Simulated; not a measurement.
# Cs2PAgCl6, a composed functional: a self-consistent calculation at fixed positions

Program: an electronic-structure code (development build), plane waves with its own PAW datasets. The cell is a known structure type with other elements put in, at an estimated volume, with no exact symmetry. It was generated, and needn't be a real material.

## Input

Lengths are in Å, energies in eV and positions fractional. Keys for the starting density, mixing and convergence are left out.

```yaml
crystal:
  lattice:
    - [-0.05476261, 5.39143681, 5.51506551]
    - [5.24544418, -0.01880833, 5.47911224]
    - [5.26327363, 5.37331299, -0.03663879]
  atoms:
    - { symbol: Cs, position: [0.246026, 0.26327, 0.243764] }
    - { symbol: Cs, position: [0.753731, 0.742603, 0.754562] }
    - { symbol: P, position: [0.993925, 0.001062, 0.006836] }
    - { symbol: Ag, position: [0.501626, 0.487425, 0.504118] }
    - { symbol: Cl, position: [0.762247, 0.244713, 0.243841] }
    - { symbol: Cl, position: [0.25612, 0.745857, 0.251857] }
    - { symbol: Cl, position: [0.242574, 0.753942, 0.755572] }
    - { symbol: Cl, position: [0.753555, 0.234294, 0.759698] }
    - { symbol: Cl, position: [0.234607, 0.2534, 0.75322] }
    - { symbol: Cl, position: [0.749983, 0.759805, 0.246404] }
kpoints:
  mp_grid: { grid: [3, 3, 3], shift: [0.0, 0.5, 0.5] }
magnetization:
  spin_polarized: false
scf:
  occupations: { method: fermi_dirac }
  lower_state_search: "off"
hamiltonian:
  pseudopotentials: { kind: paw }
  xc: { exchange: { rpbe: 0.61, pbe: 0.39 }, correlation: pbe }
basis:
  ecutwfc: 420
```

## Result

- Free energy: -26207.7100 eV per cell, -2620.7710 eV per atom (its zero depends on the PAW datasets)
- Energy extrapolated to zero smearing: -26207.7088 eV per cell
- Valence electrons: 84
- k-points at the start of the run: 14
- Spin: not polarised

Electrons near each atom are the smooth valence density's integral over a sphere (radii in Å: Cs 1.40, P 1.39, Ag 1.40, Cl 1.28). The spheres may overlap, only waves up to 11 Å⁻¹ are summed, and the values aren't ionic charges.

| Atom | Electrons |
|---|---|
| Cs 1 | 6.69 |
| Cs 2 | 6.69 |
| P 3 | 3.68 |
| Ag 4 | 17.81 |
| Cl 5 | 6.16 |
| Cl 6 | 6.15 |
| Cl 7 | 6.15 |
| Cl 8 | 6.15 |
| Cl 9 | 6.15 |
| Cl 10 | 6.14 |

Long-wave Fourier components of the smooth valence density, as its integral over the cell times exp(-iG·r), in electrons:

| h k l | d, Å | Re | Im |
|---|---|---|---|
| 1 0 0 | 6.271 | -11.8 | 0.27 |
| 0 0 1 | 6.242 | -11.8 | 0.29 |
| 0 1 0 | 6.215 | -13.1 | -1.28 |
| 1 1 1 | 6.185 | -12.8 | -0.77 |
| 1 1 0 | 5.515 | 19.0 | 1.63 |
| 1 0 1 | 5.392 | 19.0 | 0.51 |
| 0 1 1 | 5.281 | 18.9 | 0.64 |
| 0 1 -1 | 3.856 | 16.4 | 0.91 |
| 2 1 1 | 3.855 | 16.5 | 0.01 |
| 1 0 -1 | 3.840 | 16.5 | 0.15 |
| 1 2 1 | 3.789 | 16.1 | 2.34 |
| 1 -1 0 | 3.786 | 16.2 | 0.83 |
| 1 1 2 | 3.760 | 16.2 | 0.58 |
| 2 1 0 | 3.320 | -12.1 | -0.76 |

This state isn't known to be the ground state.
